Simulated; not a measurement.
# Cd2Ni4O8, PBE +U: a self-consistent calculation at fixed positions

Program: an electronic-structure code (development build), plane waves with its own PAW datasets. The cell is a known structure type with other elements put in, then strained and with its atoms displaced. It was generated, and needn't be a real material.

## Input

Lengths are in Å, energies in eV and positions fractional. Keys for the starting density, mixing and convergence are left out.

```yaml
crystal:
  lattice:
    - [-0.009893, 4.335745, 4.396572]
    - [4.343586, -0.097828, 4.484506]
    - [4.34132, 4.421413, -0.095561]
  atoms:
    - { symbol: Cd, position: [0.981762, 0.004075, 0.975692] }
    - { symbol: Cd, position: [0.243605, 0.253199, 0.265857] }
    - { symbol: Ni, position: [0.612094, 0.627483, 0.631509] }
    - { symbol: Ni, position: [0.133523, 0.631078, 0.611724] }
    - { symbol: Ni, position: [0.63849, 0.634541, 0.125715] }
    - { symbol: Ni, position: [0.61942, 0.140174, 0.626162] }
    - { symbol: O, position: [0.369297, 0.416215, 0.402872] }
    - { symbol: O, position: [0.436156, 0.830931, 0.860652] }
    - { symbol: O, position: [0.398682, 0.381918, 0.805037] }
    - { symbol: O, position: [0.863699, 0.418999, 0.854046] }
    - { symbol: O, position: [0.822238, 0.401613, 0.386848] }
    - { symbol: O, position: [0.85911, 0.863685, 0.857733] }
    - { symbol: O, position: [0.424291, 0.817056, 0.371853] }
    - { symbol: O, position: [0.838617, 0.844865, 0.446902] }
kpoints:
  mp_grid: { grid: [4, 4, 4], shift: [0.0, 0.0, 0.0] }
magnetization:
  spin_polarized: true
scf:
  occupations: { method: fermi_dirac }
hamiltonian:
  pseudopotentials: { kind: paw }
  xc: pbe
  hubbard:
    projectors: all-electron-ortho-atomic
    sites: [{ species: Ni, l: d, u_eff: 1.52 }]
total_charge: -1
basis:
  ecutwfc: 420
```

## Result

- Free energy: -44385.6127 eV per cell, -3170.4009 eV per atom (its zero depends on the PAW datasets)
- Energy extrapolated to zero smearing: -44385.5224 eV per cell
- Valence electrons: 161
- k-points at the start of the run: 36
- Spin: collinear
- Total spin moment of the cell: about 5.0 μB

Electrons near each atom are the smooth valence density's integral over a sphere (radii in Å: Cd 1.40, Ni 1.38, O 0.95). The spheres may overlap, only waves up to 11 Å⁻¹ are summed, and the values aren't ionic charges. The spin moments are the program's own, from other spheres that don't overlap.

| Atom | Electrons | Spin moment, μB |
|---|---|---|
| Cd 1 | 19.00 | 0.00 |
| Cd 2 | 18.80 | 0.01 |
| Ni 3 | 18.02 | 0.84 |
| Ni 4 | 17.90 | 1.04 |
| Ni 5 | 17.89 | 1.12 |
| Ni 6 | 17.81 | 1.18 |
| O 7 | 5.64 | 0.07 |
| O 8 | 5.58 | 0.04 |
| O 9 | 5.62 | 0.04 |
| O 10 | 5.58 | 0.06 |
| O 11 | 5.63 | 0.08 |
| O 12 | 5.70 | 0.07 |
| O 13 | 5.63 | 0.08 |
| O 14 | 5.56 | -0.01 |

Long-wave Fourier components of the smooth valence density, as its integral over the cell times exp(-iG·r), in electrons:

| h k l | d, Å | Re | Im |
|---|---|---|---|
| 0 1 0 | 5.174 | -12.2 | 11.6 |
| 0 0 1 | 5.170 | -13.3 | 13.3 |
| 1 0 0 | 5.042 | -11.6 | 12.5 |
| 1 1 1 | 5.027 | -12.0 | -3.26 |
| 1 1 0 | 4.485 | -0.30 | 0.70 |
| 1 0 1 | 4.425 | 1.66 | 5.49 |
| 0 1 1 | 4.347 | 4.92 | 3.90 |
| 0 1 -1 | 3.217 | 29.7 | -1.19 |
| 1 0 -1 | 3.125 | 29.8 | 5.71 |
| 1 2 1 | 3.119 | 28.6 | 3.53 |
| 1 -1 0 | 3.105 | 29.8 | 5.25 |
| 1 1 2 | 3.097 | 28.8 | 6.21 |
| 2 1 1 | 3.087 | 27.3 | 0.11 |
| 1 1 -1 | 2.725 | 29.7 | -36.3 |

This state isn't known to be the ground state.
